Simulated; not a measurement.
# TiNaO2, PBE +U: a self-consistent calculation at fixed positions

Program: an electronic-structure code (development build), plane waves with its own PAW datasets. The cell is a known structure type with other elements put in, then strained and with its atoms displaced. It was generated, and needn't be a real material.

## Input

Lengths are in Å, energies in eV and positions fractional. Keys for the starting density, mixing and convergence are left out.

```yaml
crystal:
  lattice:
    - [1.550918, 2.645864, -0.001968]
    - [-1.548971, 2.64474, -0.004463]
    - [-1.544685, 0.87386, 6.053467]
  atoms:
    - { symbol: Ti, position: [0.023678, 0.974059, 0.998094] }
    - { symbol: Na, position: [0.502188, 0.002636, 0.499001] }
    - { symbol: O, position: [0.254037, 0.453488, 0.821831] }
    - { symbol: O, position: [0.733945, 0.544131, 0.180053] }
kpoints:
  mp_grid: { grid: [7, 7, 3], shift: [0.0, 0.0, 0.0] }
magnetization:
  spin_polarized: true
scf:
  occupations: { method: fermi_dirac }
hamiltonian:
  pseudopotentials: { kind: paw }
  xc: pbe
  hubbard:
    projectors: all-electron-ortho-atomic
    sites: [{ species: Ti, l: d, u_eff: 3.93 }]
basis:
  ecutwfc: 420
```

## Result

- Free energy: -5122.6671 eV per cell, -1280.6668 eV per atom (its zero depends on the PAW datasets)
- Energy extrapolated to zero smearing: -5122.6669 eV per cell
- Valence electrons: 33
- k-points at the start of the run: 74
- Spin: collinear
- Total spin moment of the cell: about 1.0 μB

Electrons near each atom are the smooth valence density's integral over a sphere (radii in Å: Ti 1.40, Na 1.40, O 0.95). The spheres may overlap, only waves up to 11 Å⁻¹ are summed, and the values aren't ionic charges. The spin moments are the program's own, from other spheres that don't overlap.

| Atom | Electrons | Spin moment, μB |
|---|---|---|
| Ti 1 | 11.36 | 0.70 |
| Na 2 | 8.25 | 0.00 |
| O 3 | 5.74 | 0.00 |
| O 4 | 5.72 | 0.00 |

Eigenvalues of the Hubbard occupation matrices (spin up; spin down):

- Ti 1 3d: 0.11 0.11 0.21 0.24 0.98; 0.07 0.09 0.10 0.20 0.22

Long-wave Fourier components of the smooth valence density, as its integral over the cell times exp(-iG·r), in electrons:

| h k l | d, Å | Re | Im |
|---|---|---|---|
| 0 0 1 | 6.056 | 7.08 | 0.03 |
| 0 0 2 | 3.028 | 7.98 | 0.33 |
| 1 0 0 | 2.647 | -0.37 | -0.90 |
| 0 1 1 | 2.644 | -1.16 | 1.21 |
| 1 1 0 | 2.619 | -1.56 | 0.20 |
| 0 1 0 | 2.567 | 4.75 | 0.88 |
| 1 0 -1 | 2.566 | 4.98 | -1.48 |
| 1 1 1 | 2.538 | 4.71 | -0.29 |
| 1 0 1 | 2.305 | 17.8 | -0.61 |
| 0 1 2 | 2.301 | 17.5 | 1.01 |
| 1 1 -1 | 2.288 | 17.3 | 0.09 |
| 0 1 -1 | 2.156 | -4.84 | 0.88 |
| 1 0 -2 | 2.154 | -5.37 | -1.01 |
| 1 1 2 | 2.136 | -4.45 | 0.16 |

This state isn't known to be the ground state.
